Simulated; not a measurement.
# CaIn, r2SCAN: a self-consistent calculation at fixed positions

Program: an electronic-structure code (development build), plane waves with its own PAW datasets. The cell is a known structure type with other elements put in, at an estimated volume. It was generated, and needn't be a real material.

## Input

Lengths are in Å, energies in eV and positions fractional. Keys for the starting density, mixing and convergence are left out.

```yaml
crystal:
  lattice:
    - [0.0, 2.953138, 2.953138]
    - [2.953138, 0.0, 2.953138]
    - [2.953138, 2.953138, 0.0]
  atoms:
    - { symbol: Ca, position: [0.0, 0.0, 0.0] }
    - { symbol: In, position: [0.5, 0.5, 0.5] }
kpoints:
  mp_grid: { grid: [5, 5, 5], shift: [0.0, 0.0, 0.0] }
magnetization:
  spin_polarized: false
scf:
  occupations: { method: methfessel_paxton, width: 0.0176 }
  lower_state_search: "off"
hamiltonian:
  pseudopotentials: { kind: paw }
  xc: r2scan
basis:
  ecutwfc: 500
```

## Result

- Free energy: -7433.3046 eV per cell, -3716.6523 eV per atom (its zero depends on the PAW datasets)
- Energy extrapolated to zero smearing: -7433.3044 eV per cell
- Valence electrons: 23
- k-points at the start of the run: 10
- Spin: not polarised

Electrons near each atom are the smooth valence density's integral over a sphere (radii in Å: Ca 1.40, In 1.40). The spheres may overlap, only waves up to 11 Å⁻¹ are summed, and the values aren't ionic charges.

| Atom | Electrons |
|---|---|
| Ca 1 | 8.58 |
| In 2 | 11.60 |

Long-wave Fourier components of the smooth valence density, as the integral over the cell of the density times exp(-iG·r), in electrons:

| h k l | d, Å | Re | Im |
|---|---|---|---|
| 1 1 1 | 3.410 | -2.21 | 0.00 |
| 0 1 0 | 3.410 | -2.21 | 0.00 |
| 1 0 0 | 3.410 | -2.21 | 0.00 |
| 0 0 1 | 3.410 | -2.21 | 0.00 |
| 0 1 1 | 2.953 | 12.9 | 0.00 |
| 1 0 1 | 2.953 | 12.9 | 0.00 |
| 1 1 0 | 2.953 | 12.9 | 0.00 |
| 1 1 2 | 2.088 | 8.89 | 0.00 |
| 1 2 1 | 2.088 | 8.89 | 0.00 |
| 1 -1 0 | 2.088 | 8.89 | 0.00 |
| 2 1 1 | 2.088 | 8.89 | 0.00 |
| 0 1 -1 | 2.088 | 8.89 | 0.00 |
| 1 0 -1 | 2.088 | 8.89 | 0.00 |
| 1 2 0 | 1.781 | -0.95 | 0.00 |

This state isn't known to be the ground state.
